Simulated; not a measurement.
# Br4Rb2I2Pd, PBE: a self-consistent calculation at fixed positions

Program: an electronic-structure code (development build), plane waves with its own PAW datasets. The cell is a slab in vacuum. It was generated, and needn't be a real material.

## Input

Lengths are in Å, energies in eV and positions fractional. Keys for the starting density, mixing and convergence are left out.

```yaml
crystal:
  lattice:
    - [7.622065, 0.0, 0.0]
    - [-1.913405, -7.391361, 0.0]
    - [0.0, 0.0, 18.50520878]
  atoms:
    - { symbol: Br, position: [0.108554, 0.092386, 0.3990257] }
    - { symbol: Br, position: [0.384135, 0.771561, 0.59962612] }
    - { symbol: Br, position: [0.62489, 0.626411, 0.45859641] }
    - { symbol: Br, position: [0.820048, 0.361751, 0.6009743] }
    - { symbol: Rb, position: [0.620305, 0.106987, 0.43664137] }
    - { symbol: Rb, position: [0.104356, 0.610972, 0.4434005] }
    - { symbol: I, position: [0.99193, 0.958993, 0.58952383] }
    - { symbol: I, position: [0.269947, 0.211362, 0.59796494] }
    - { symbol: Pd, position: [0.620264, 0.623754, 0.5996816] }
kpoints:
  mp_grid: { grid: [3, 3, 1], shift: [0.5, 0.0, 0.0] }
magnetization:
  spin_polarized: false
scf:
  occupations: { method: fermi_dirac }
hamiltonian:
  pseudopotentials: { kind: paw }
  xc: pbe
basis:
  ecutwfc: 420
```

## Result

- Free energy: -39671.3626 eV per cell, -4407.9292 eV per atom (its zero depends on the PAW datasets)
- Energy extrapolated to zero smearing: -39671.2642 eV per cell
- Valence electrons: 98
- k-points at the start of the run: 5
- Spin: not polarised

Electrons near each atom are the smooth valence density's integral over a sphere (radii in Å: Br 1.40, Rb 1.40, I 1.40, Pd 1.40). The spheres may overlap, only waves up to 11 Å⁻¹ are summed, and the values aren't ionic charges.

| Atom | Electrons |
|---|---|
| Br 1 | 6.02 |
| Br 2 | 6.10 |
| Br 3 | 6.00 |
| Br 4 | 5.97 |
| Rb 5 | 7.42 |
| Rb 6 | 7.42 |
| I 7 | 15.11 |
| I 8 | 15.12 |
| Pd 9 | 17.04 |

Long-wave Fourier components of the smooth valence density, as its integral over the cell times exp(-iG·r), in electrons:

| h k l | d, Å | Re | Im |
|---|---|---|---|
| 0 0 1 | 18.505 | -81.6 | 24.9 |
| 0 0 2 | 9.253 | 40.6 | -37.5 |
| 0 1 0 | 7.391 | 4.74 | 2.96 |
| 1 0 0 | 7.379 | 0.57 | -0.74 |
| 0 1 1 | 6.864 | -5.59 | -4.31 |
| 0 1 -1 | 6.864 | -1.46 | -2.19 |
| 1 0 1 | 6.854 | -0.42 | -2.87 |
| 1 0 -1 | 6.854 | -0.28 | 2.80 |
| 0 0 3 | 6.168 | 5.81 | 32.5 |
| 1 -1 0 | 6.032 | 31.6 | -5.94 |
| 0 1 2 | 5.775 | 3.47 | 4.40 |
| 0 1 -2 | 5.775 | -2.41 | 3.11 |
| 1 0 2 | 5.769 | -0.49 | 5.36 |
| 1 0 -2 | 5.769 | 0.25 | -1.74 |

This state isn't known to be the ground state.
